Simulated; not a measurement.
# Li2S, r2SCAN: a self-consistent calculation at fixed positions

Program: an electronic-structure code (development build), plane waves with its own PAW datasets. The cell matches entry 9009060 of the Crystallography Open Database, at 1.045 times its volume per atom.

## Input

Lengths are in Å, energies in eV and positions fractional. Keys for the starting density, mixing and convergence are left out.

```yaml
crystal:
  lattice:
    - [0.0, 2.89629883, 2.89629883]
    - [2.89629883, 0.0, 2.89629883]
    - [2.89629883, 2.89629883, 0.0]
  atoms:
    - { symbol: Li, position: [0.25, 0.25, 0.25] }
    - { symbol: Li, position: [0.75, 0.75, 0.75] }
    - { symbol: S, position: [0.0, 0.0, 0.0] }
kpoints:
  mp_grid: { grid: [5, 5, 5], shift: [0.0, 0.0, 0.0] }
magnetization:
  spin_polarized: false
scf:
  occupations: { method: fermi_dirac }
  lower_state_search: "off"
hamiltonian:
  pseudopotentials: { kind: paw }
  xc: r2scan
basis:
  ecutwfc: 500
```

## Result

- Free energy: -1320.5983 eV per cell, -440.1994 eV per atom (its zero depends on the PAW datasets)
- Energy extrapolated to zero smearing: -1320.5983 eV per cell
- Valence electrons: 12
- k-points at the start of the run: 10
- Spin: not polarised

Electrons near each atom are the smooth valence density's integral over a sphere (radii in Å: Li 1.40, S 1.32). The spheres may overlap, only waves up to 11 Å⁻¹ are summed, and the values aren't ionic charges.

| Atom | Electrons |
|---|---|
| Li 1 | 2.78 |
| Li 2 | 2.78 |
| S 3 | 5.41 |

Long-wave Fourier components of the smooth valence density, as its integral over the cell times exp(-iG·r), in electrons:

| h k l | d, Å | Re | Im |
|---|---|---|---|
| 0 0 1 | 3.344 | 3.23 | 0.00 |
| 0 1 0 | 3.344 | 3.23 | 0.00 |
| 1 0 0 | 3.344 | 3.23 | 0.00 |
| 1 1 1 | 3.344 | 3.23 | 0.00 |
| 0 1 1 | 2.896 | -1.10 | 0.00 |
| 1 0 1 | 2.896 | -1.10 | 0.00 |
| 1 1 0 | 2.896 | -1.10 | 0.00 |
| 0 1 -1 | 2.048 | 3.86 | 0.00 |
| 1 0 -1 | 2.048 | 3.86 | 0.00 |
| 1 1 2 | 2.048 | 3.86 | 0.00 |
| 1 2 1 | 2.048 | 3.86 | 0.00 |
| 1 -1 0 | 2.048 | 3.86 | 0.00 |
| 2 1 1 | 2.048 | 3.86 | 0.00 |
| 0 1 2 | 1.746 | 0.25 | 0.00 |

This state isn't known to be the ground state.
